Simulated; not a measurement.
# Au, PBE: a self-consistent calculation at fixed positions

Program: an electronic-structure code (development build), plane waves with its own PAW datasets. The system is an isolated atom, molecule or cluster in a periodic box.

## Input

Lengths are in Å, energies in eV and positions fractional. Keys for the starting density, mixing and convergence are left out.

```yaml
crystal:
  lattice:
    - [10.233785, 0.0, 0.0]
    - [0.0, 10.233785, 0.0]
    - [0.0, 0.0, 10.233785]
  atoms:
    - { symbol: Au, position: [0.5, 0.5, 0.5], spin: 1.0 }
kpoints:
  mp_grid: { grid: [1, 1, 1], shift: [0.0, 0.0, 0.0] }
magnetization:
  spin_polarized: true
scf:
  occupations: { method: cold, width: 0.0367 }
hamiltonian:
  pseudopotentials: { kind: paw }
  xc: pbe
basis:
  ecutwfc: 420
```

## Result

- Free energy: -13146.2825 eV per cell, -13146.2825 eV per atom (its zero depends on the PAW datasets)
- Energy extrapolated to zero smearing: -13146.2825 eV per cell
- Valence electrons: 19
- k-points at the start of the run: 1
- Spin: collinear
- Total spin moment of the cell: about 1.0 μB

Electrons near each atom are the smooth valence density's integral over a sphere (radii in Å: Au 1.40). The spheres may overlap, only waves up to 11 Å⁻¹ are summed, and the values aren't ionic charges. The spin moments are the program's own, from other spheres that don't overlap.

| Atom | Electrons | Spin moment, μB |
|---|---|---|
| Au 1 | 17.55 | 1.00 |

Long-wave Fourier components of the smooth valence density, as its integral over the cell times exp(-iG·r), in electrons:

| h k l | d, Å | Re | Im |
|---|---|---|---|
| 0 0 1 | 10.234 | -18.1 | 0.00 |
| 0 1 0 | 10.234 | -18.1 | 0.00 |
| 1 0 0 | 10.234 | -18.1 | 0.00 |
| 0 1 1 | 7.236 | 17.3 | 0.00 |
| 0 1 -1 | 7.236 | 17.3 | 0.00 |
| 1 0 1 | 7.236 | 17.3 | 0.00 |
| 1 0 -1 | 7.236 | 17.3 | 0.00 |
| 1 1 0 | 7.236 | 17.3 | 0.00 |
| 1 -1 0 | 7.236 | 17.3 | 0.00 |
| 1 1 1 | 5.909 | -16.6 | 0.00 |
| 1 1 -1 | 5.909 | -16.6 | 0.00 |
| 1 -1 1 | 5.909 | -16.6 | 0.00 |
| 1 -1 -1 | 5.909 | -16.6 | 0.00 |
| 0 0 2 | 5.117 | 15.9 | 0.00 |

This state isn't known to be the ground state.
